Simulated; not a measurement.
# H6Cs2Be2, r2SCAN: a self-consistent calculation at fixed positions

Program: an electronic-structure code (development build), plane waves with its own PAW datasets. The cell is disordered. It was generated, and needn't be a real material.

## Input

Lengths are in Å, energies in eV and positions fractional. Keys for the starting density, mixing and convergence are left out.

```yaml
crystal:
  lattice:
    - [5.988247, 0.404996, 0.286858]
    - [-1.561161, 5.71999, 1.330645]
    - [1.379886, 0.65992, 6.741896]
  atoms:
    - { symbol: H, position: [0.275998, 0.071732, 0.743923] }
    - { symbol: H, position: [0.043892, 0.913258, 0.726706] }
    - { symbol: Cs, position: [0.477709, 0.576701, 0.326671] }
    - { symbol: Cs, position: [0.780681, 0.274348, 0.829134] }
    - { symbol: H, position: [0.154345, 0.244478, 0.058687] }
    - { symbol: H, position: [0.260214, 0.523145, 0.969446] }
    - { symbol: H, position: [0.627849, 0.762113, 0.845637] }
    - { symbol: H, position: [0.200523, 0.936823, 0.401955] }
    - { symbol: Be, position: [0.08677, 0.859205, 0.129837] }
    - { symbol: Be, position: [0.771377, 0.114069, 0.355222] }
kpoints:
  mp_grid: { grid: [3, 3, 3], shift: [0.0, 0.0, 0.0] }
magnetization:
  spin_polarized: false
scf:
  occupations: { method: fermi_dirac, width: 0.0434 }
  lower_state_search: "off"
hamiltonian:
  pseudopotentials: { kind: paw }
  xc: r2scan
basis:
  ecutwfc: 500
```

## Result

- Free energy: -11642.9576 eV per cell, -1164.2958 eV per atom (its zero depends on the PAW datasets)
- Energy extrapolated to zero smearing: -11642.9494 eV per cell
- Valence electrons: 28
- k-points at the start of the run: 14
- Spin: not polarised

Electrons near each atom are the smooth valence density's integral over a sphere (radii in Å: H 0.66, Cs 1.40, Be 1.31). The spheres may overlap, only waves up to 11 Å⁻¹ are summed, and the values aren't ionic charges.

| Atom | Electrons |
|---|---|
| H 1 | 0.49 |
| H 2 | 0.43 |
| Cs 3 | 6.69 |
| Cs 4 | 6.68 |
| H 5 | 0.51 |
| H 6 | 0.47 |
| H 7 | 0.52 |
| H 8 | 0.52 |
| Be 9 | 1.04 |
| Be 10 | 1.09 |

Long-wave Fourier components of the smooth valence density, as its integral over the cell times exp(-iG·r), in electrons:

| h k l | d, Å | Re | Im |
|---|---|---|---|
| 0 0 1 | 6.354 | 1.62 | -0.26 |
| 0 1 0 | 5.675 | -3.02 | -2.47 |
| 1 0 0 | 5.611 | -2.94 | 2.86 |
| 0 1 1 | 5.099 | 6.69 | 0.05 |
| 1 0 1 | 5.066 | -1.84 | 6.61 |
| 1 -1 0 | 4.645 | 0.58 | 2.88 |
| 1 1 1 | 3.803 | -0.35 | -1.02 |
| 1 -1 1 | 3.755 | -0.14 | -5.07 |
| 1 -1 -1 | 3.745 | -4.63 | 6.11 |
| 0 1 -1 | 3.696 | -4.65 | -5.52 |
| 1 0 -1 | 3.674 | 6.41 | -2.24 |
| 1 1 0 | 3.551 | 8.25 | -3.33 |
| 0 1 2 | 3.238 | 1.03 | -2.33 |
| 1 0 2 | 3.232 | -1.64 | -5.76 |

This state isn't known to be the ground state.
